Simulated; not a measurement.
# Ni2Te2, r2SCAN: a self-consistent calculation at fixed positions

Program: an electronic-structure code (development build), plane waves with its own PAW datasets. The cell is a known structure type with other elements put in, at an estimated volume. It was generated, and needn't be a real material.

## Input

Lengths are in Å, energies in eV and positions fractional. Keys for the starting density, mixing and convergence are left out.

```yaml
crystal:
  lattice:
    - [5.66717673, 2.83358836, 2.83358836]
    - [2.83358836, 5.66717673, 2.83358836]
    - [2.83358836, 2.83358836, 5.66717673]
  symmetry: { detect: false, time_reversal: true }
  atoms:
    - { symbol: Ni, position: [0.0, 0.0, 0.0], spin: 2.0 }
    - { symbol: Ni, position: [0.5, 0.5, 0.5], spin: 2.0 }
    - { symbol: Te, position: [0.25, 0.25, 0.25] }
    - { symbol: Te, position: [0.75, 0.75, 0.75] }
kpoints:
  mp_grid: { grid: [5, 5, 5], shift: [0.5, 0.5, 0.5] }
magnetization:
  spin_polarized: true
scf:
  occupations: { method: gaussian, width: 0.0589 }
hamiltonian:
  pseudopotentials: { kind: paw }
  xc: r2scan
basis:
  ecutwfc: 500
```

## Result

- Free energy: -25680.0360 eV per cell, -6420.0090 eV per atom (its zero depends on the PAW datasets)
- Energy extrapolated to zero smearing: -25680.0331 eV per cell
- Valence electrons: 68
- k-points at the start of the run: 63
- Spin: collinear
- Total spin moment of the cell: about 0.0 μB

Electrons near each atom are the smooth valence density's integral over a sphere (radii in Å: Ni 1.38, Te 1.40). The spheres may overlap, only waves up to 11 Å⁻¹ are summed, and the values aren't ionic charges. The spin moments are the program's own, from other spheres that don't overlap.

| Atom | Electrons | Spin moment, μB |
|---|---|---|
| Ni 1 | 17.06 | 1.12 |
| Ni 2 | 17.06 | -1.12 |
| Te 3 | 14.13 | 0.00 |
| Te 4 | 14.13 | 0.00 |

Long-wave Fourier components of the smooth valence density, as the integral over the cell of the density times exp(-iG·r), in electrons:

| h k l | d, Å | Re | Im |
|---|---|---|---|
| 1 0 1 | 3.272 | 7.99 | 0.00 |
| 1 1 0 | 3.272 | 7.99 | 0.00 |
| 0 1 1 | 3.272 | 7.99 | 0.00 |
| 2 2 2 | 3.272 | 8.01 | 0.00 |
| 2 1 1 | 2.834 | 44.1 | 0.00 |
| 1 1 2 | 2.834 | 44.1 | 0.00 |
| 1 2 1 | 2.834 | 44.1 | 0.00 |
| 0 1 -1 | 2.004 | 33.0 | 0.00 |
| 1 0 -1 | 2.004 | 33.0 | 0.00 |
| 1 -1 0 | 2.004 | 33.0 | 0.00 |
| 2 3 3 | 2.004 | 33.0 | 0.00 |
| 3 2 3 | 2.004 | 33.0 | 0.00 |
| 3 3 2 | 2.004 | 33.0 | 0.00 |
| 2 0 0 | 1.709 | 8.76 | 0.00 |

This state isn't known to be the ground state.
